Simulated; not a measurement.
# Mo2F6, r2SCAN: a self-consistent calculation at fixed positions

Program: an electronic-structure code (development build), plane waves with its own PAW datasets. The cell is a known structure type with other elements put in, at an estimated volume. It was generated, and needn't be a real material.

## Input

Lengths are in Å, energies in eV and positions fractional. Keys for the starting density, mixing and convergence are left out.

```yaml
crystal:
  lattice:
    - [4.03815141, 0.0, 0.0]
    - [0.0, 4.03815141, 0.0]
    - [0.0, 0.0, 8.07630282]
  atoms:
    - { symbol: Mo, position: [0.0, 0.0, 0.0], spin: 3.0 }
    - { symbol: Mo, position: [0.0, 0.0, 0.5], spin: -3.0 }
    - { symbol: F, position: [0.5, 0.0, 0.0] }
    - { symbol: F, position: [0.5, 0.0, 0.5] }
    - { symbol: F, position: [0.0, 0.5, 0.0] }
    - { symbol: F, position: [0.0, 0.5, 0.5] }
    - { symbol: F, position: [0.0, 0.0, 0.25] }
    - { symbol: F, position: [0.0, 0.0, 0.75] }
kpoints:
  mp_grid: { grid: [5, 5, 3], shift: [0.5, 0.5, 0.5] }
magnetization:
  spin_polarized: true
scf:
  occupations: { method: fermi_dirac, width: 0.0224 }
hamiltonian:
  pseudopotentials: { kind: paw }
  xc: r2scan
basis:
  ecutwfc: 500
```

## Result

- Free energy: -14796.6430 eV per cell, -1849.5804 eV per atom (its zero depends on the PAW datasets)
- Energy extrapolated to zero smearing: -14796.6430 eV per cell
- Valence electrons: 70
- k-points at the start of the run: 12
- Spin: collinear
- Total spin moment of the cell: about 0.0 μB

Electrons near each atom are the smooth valence density's integral over a sphere (radii in Å: Mo 1.40, F 0.96). The spheres may overlap, only waves up to 11 Å⁻¹ are summed, and the values aren't ionic charges. The spin moments are the program's own, from other spheres that don't overlap.

| Atom | Electrons | Spin moment, μB |
|---|---|---|
| Mo 1 | 12.84 | 1.67 |
| Mo 2 | 12.84 | -1.67 |
| F 3 | 6.80 | 0.09 |
| F 4 | 6.80 | -0.09 |
| F 5 | 6.80 | 0.09 |
| F 6 | 6.80 | -0.09 |
| F 7 | 6.80 | 0.00 |
| F 8 | 6.80 | 0.00 |

Long-wave Fourier components of the smooth valence density, as the integral over the cell of the density times exp(-iG·r), in electrons:

| h k l | d, Å | Re | Im |
|---|---|---|---|
| 0 0 2 | 4.038 | 31.5 | 0.00 |
| 0 1 0 | 4.038 | 31.4 | 0.00 |
| 1 0 0 | 4.038 | 31.4 | 0.00 |
| 0 1 2 | 2.855 | 3.80 | 0.00 |
| 0 1 -2 | 2.855 | 3.80 | 0.00 |
| 1 0 2 | 2.855 | 3.80 | 0.00 |
| 1 0 -2 | 2.855 | 3.80 | 0.00 |
| 1 1 0 | 2.855 | 3.79 | 0.00 |
| 1 -1 0 | 2.855 | 3.79 | 0.00 |
| 1 1 2 | 2.331 | -16.4 | 0.00 |
| 1 1 -2 | 2.331 | -16.4 | 0.00 |
| 1 -1 2 | 2.331 | -16.4 | 0.00 |
| 1 -1 -2 | 2.331 | -16.4 | 0.00 |
| 0 0 4 | 2.019 | 33.4 | 0.00 |

This state isn't known to be the ground state.
